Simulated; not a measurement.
# Er2In4Sn4, PBE +U: a self-consistent calculation at fixed positions

Program: an electronic-structure code (development build), plane waves with its own PAW datasets. The cell is a known structure type with other elements put in, at an estimated volume. It was generated, and needn't be a real material.

## Input

Lengths are in Å, energies in eV and positions fractional. Keys for the starting density, mixing and convergence are left out.

```yaml
crystal:
  lattice:
    - [4.2419047, 0.0, 0.0]
    - [-2.12095235, 3.6736023, 0.0]
    - [0.0, 0.0, 18.28022258]
  atoms:
    - { symbol: Er, position: [0.0, 0.0, 0.0], spin: 3.0 }
    - { symbol: Er, position: [0.0, 0.0, 0.5], spin: 3.0 }
    - { symbol: In, position: [0.6667, 0.3333, 0.17155], spin: 0.0 }
    - { symbol: In, position: [0.3334, 0.6667, 0.67155], spin: 0.0 }
    - { symbol: In, position: [0.6667, 0.3333, 0.32845], spin: 0.0 }
    - { symbol: In, position: [0.3333, 0.6666, 0.82845], spin: 0.0 }
    - { symbol: Sn, position: [0.3333, 0.6667, 0.10706], spin: 0.0 }
    - { symbol: Sn, position: [0.6666, 0.3333, 0.60706], spin: 0.0 }
    - { symbol: Sn, position: [0.3333, 0.6667, 0.39294], spin: 0.0 }
    - { symbol: Sn, position: [0.6667, 0.3334, 0.89294], spin: 0.0 }
kpoints:
  mp_grid: { grid: [5, 5, 1], shift: [0.0, 0.0, 0.0] }
magnetization:
  spin_polarized: true
scf:
  occupations: { method: fermi_dirac, width: 0.1183 }
  lower_state_search: full
hamiltonian:
  pseudopotentials: { kind: paw }
  xc: pbe
  hubbard:
    projectors: all-electron-ortho-atomic
    sites: [{ species: Er, l: f, u_eff: 4.44 }]
basis:
  ecutwfc: 420
```

## Result

- Free energy: -70661.8311 eV per cell, -7066.1831 eV per atom (its zero depends on the PAW datasets)
- Energy extrapolated to zero smearing: -70661.6466 eV per cell
- Valence electrons: 152
- k-points at the start of the run: 13 (the crystal's symmetry wasn't imposed)
- Spin: collinear
- Total spin moment of the cell: about 0.0 μB

Electrons near each atom are the smooth valence density's integral over a sphere (radii in Å: Er 1.40, In 1.40, Sn 1.40). The spheres may overlap, only waves up to 11 Å⁻¹ are summed, and the values aren't ionic charges. The spin moments are the program's own, from other spheres that don't overlap.

| Atom | Electrons | Spin moment, μB |
|---|---|---|
| Er 1 | 19.83 | 2.71 |
| Er 2 | 19.83 | -2.71 |
| In 3 | 11.58 | 0.00 |
| In 4 | 11.58 | 0.00 |
| In 5 | 11.58 | 0.00 |
| In 6 | 11.58 | 0.00 |
| Sn 7 | 12.49 | 0.00 |
| Sn 8 | 12.49 | 0.00 |
| Sn 9 | 12.49 | 0.00 |
| Sn 10 | 12.49 | 0.00 |

Long-wave Fourier components of the smooth valence density, as its integral over the cell times exp(-iG·r), in electrons:

| h k l | d, Å | Re | Im |
|---|---|---|---|
| 0 0 2 | 9.140 | 26.3 | 0.00 |
| 0 0 4 | 4.570 | -18.8 | 0.00 |
| 0 1 0 | 3.674 | -4.53 | 0.00 |
| 1 0 0 | 3.674 | -4.53 | 0.00 |
| 1 -1 0 | 3.674 | -4.56 | 0.00 |
| 0 1 1 | 3.602 | -6.19 | -0.01 |
| 0 1 -1 | 3.602 | 6.18 | 0.01 |
| 1 0 1 | 3.602 | 6.19 | -0.01 |
| 1 0 -1 | 3.602 | -6.18 | 0.01 |
| 1 -1 1 | 3.602 | -6.18 | 0.01 |
| 1 -1 -1 | 3.602 | 6.18 | -0.01 |
| 0 1 2 | 3.409 | 36.2 | -0.01 |
| 0 1 -2 | 3.409 | 36.2 | 0.01 |
| 1 0 2 | 3.409 | 36.2 | 0.01 |

This state isn't known to be the ground state. An open f shell has many self-consistent states, and a run often ends in a higher one.
